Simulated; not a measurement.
# Ag2GdIn, a composed functional: a self-consistent calculation at fixed positions

Program: an electronic-structure code (development build), plane waves with its own PAW datasets. The cell is strained, with displaced atoms. It was generated, and needn't be a real material.

## Input

Lengths are in Å, energies in eV and positions fractional. Keys for the starting density, mixing and convergence are left out.

```yaml
crystal:
  lattice:
    - [-0.002307, 3.518919, 3.49867]
    - [3.51269, -0.013431, 3.509794]
    - [3.48872, 3.506072, 0.010539]
  atoms:
    - { symbol: Ag, position: [0.255108, 0.231545, 0.278388], spin: 0.0 }
    - { symbol: Ag, position: [0.785005, 0.710443, 0.735619], spin: 0.0 }
    - { symbol: Gd, position: [0.002672, 0.037633, 0.972607], spin: 7.0 }
    - { symbol: In, position: [0.462998, 0.461212, 0.586963], spin: 0.0 }
kpoints:
  mp_grid: { grid: [3, 3, 3], shift: [0, 0, 0] }
magnetization:
  spin_polarized: true
scf:
  occupations: { method: fermi_dirac, width: 0.0935 }
hamiltonian:
  pseudopotentials: { kind: paw }
  xc:
    exchange: pbe
    correlation: pbe
    exx: { coeff: 0.329, omega: 0.225 }
basis:
  ecutwfc: 420
```

## Result

The hybrid ran on the mesh above. Its free energy and density were then corrected to a 5×5×5 mesh, by adding the change that a PBE run showed between the two meshes.

- Free energy: -30129.4832 eV per cell, -7532.3708 eV per atom (its zero depends on the PAW datasets)
- Valence electrons: 69
- k-points at the start of the run: 14
- Spin: collinear
- Total spin moment of the cell: about 7.2 μB

Electrons near each atom are the smooth valence density's integral over a sphere (radii in Å: Ag 1.40, Gd 1.40, In 1.40). The spheres may overlap, only waves up to 11 Å⁻¹ are summed, and the values aren't ionic charges. The spin moments are the program's own, from other spheres that don't overlap.

| Atom | Electrons | Spin moment, μB |
|---|---|---|
| Ag 1 | 18.18 | 0.01 |
| Ag 2 | 18.19 | 0.01 |
| Gd 3 | 15.70 | 7.11 |
| In 4 | 11.52 | -0.01 |

Long-wave Fourier components of the smooth valence density, as its integral over the cell times exp(-iG·r), in electrons:

| h k l | d, Å | Re | Im |
|---|---|---|---|
| 0 1 0 | 4.068 | 1.33 | -5.69 |
| 1 0 0 | 4.051 | 6.43 | -2.75 |
| 1 1 1 | 4.047 | 6.57 | -0.34 |
| 0 0 1 | 4.031 | 0.52 | 7.27 |
| 1 0 1 | 3.519 | -7.89 | 3.92 |
| 0 1 1 | 3.502 | -7.33 | -7.10 |
| 1 1 0 | 3.499 | -9.06 | -0.58 |
| 1 -1 0 | 2.492 | 34.9 | -4.68 |
| 1 2 1 | 2.483 | 35.1 | 2.51 |
| 0 1 -1 | 2.481 | 33.1 | 5.86 |
| 2 1 1 | 2.481 | 36.0 | -2.28 |
| 1 1 2 | 2.473 | 34.4 | -3.47 |
| 1 0 -1 | 2.467 | 33.5 | 1.03 |
| 1 -1 1 | 2.126 | 2.68 | 5.28 |

This state isn't known to be the ground state.
